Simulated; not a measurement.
# SnLi2Au, a composed functional: a self-consistent calculation at fixed positions

Program: an electronic-structure code (development build), plane waves with its own PAW datasets. The cell is a known structure type with other elements put in, then strained and with its atoms displaced. It was generated, and needn't be a real material.

## Input

Lengths are in Å, energies in eV and positions fractional. Keys for the starting density, mixing and convergence are left out.

```yaml
crystal:
  lattice:
    - [0.006605, 3.298331, 3.29293]
    - [3.293179, 0.005797, 3.293738]
    - [3.288734, 3.294694, 0.010242]
  atoms:
    - { symbol: Sn, position: [0.97152, 0.015451, 0.01261] }
    - { symbol: Li, position: [0.238721, 0.249732, 0.259217] }
    - { symbol: Au, position: [0.7664, 0.754609, 0.742082] }
    - { symbol: Li, position: [0.496981, 0.497155, 0.513515] }
kpoints:
  mp_grid: { grid: [5, 5, 5], shift: [0.0, 0.5, 0.5] }
magnetization:
  spin_polarized: false
scf:
  occupations: { method: fermi_dirac }
  lower_state_search: "off"
hamiltonian:
  pseudopotentials: { kind: paw }
  xc: { exchange: { rpw86: 0.59, slater: 0.41 }, correlation: pbe }
basis:
  ecutwfc: 420
```

## Result

- Free energy: -19420.8130 eV per cell, -4855.2032 eV per atom (its zero depends on the PAW datasets)
- Energy extrapolated to zero smearing: -19420.7925 eV per cell
- Valence electrons: 39
- k-points at the start of the run: 63
- Spin: not polarised

Electrons near each atom are the smooth valence density's integral over a sphere (radii in Å: Sn 1.40, Li 1.40, Au 1.40). The spheres may overlap, only waves up to 11 Å⁻¹ are summed, and the values aren't ionic charges.

| Atom | Electrons |
|---|---|
| Sn 1 | 12.30 |
| Li 2 | 2.69 |
| Au 3 | 17.85 |
| Li 4 | 2.69 |

Long-wave Fourier components of the smooth valence density, as the integral over the cell of the density times exp(-iG·r), in electrons:

| h k l | d, Å | Re | Im |
|---|---|---|---|
| 1 1 1 | 3.808 | 6.44 | -11.7 |
| 0 1 0 | 3.799 | 7.97 | 10.8 |
| 1 0 0 | 3.797 | 9.04 | 13.4 |
| 0 0 1 | 3.792 | 6.76 | 11.2 |
| 1 0 1 | 3.294 | -3.85 | 1.39 |
| 1 1 0 | 3.288 | -3.73 | 2.31 |
| 0 1 1 | 3.288 | -3.95 | -1.83 |
| 2 1 1 | 2.330 | 18.0 | -0.40 |
| 1 2 1 | 2.329 | 18.2 | -1.59 |
| 1 1 2 | 2.328 | 18.2 | -1.04 |
| 1 -1 0 | 2.326 | 18.0 | 1.17 |
| 0 1 -1 | 2.324 | 18.2 | -0.54 |
| 1 0 -1 | 2.321 | 17.8 | 0.63 |
| 2 1 2 | 1.988 | 4.63 | 6.05 |

This state isn't known to be the ground state.
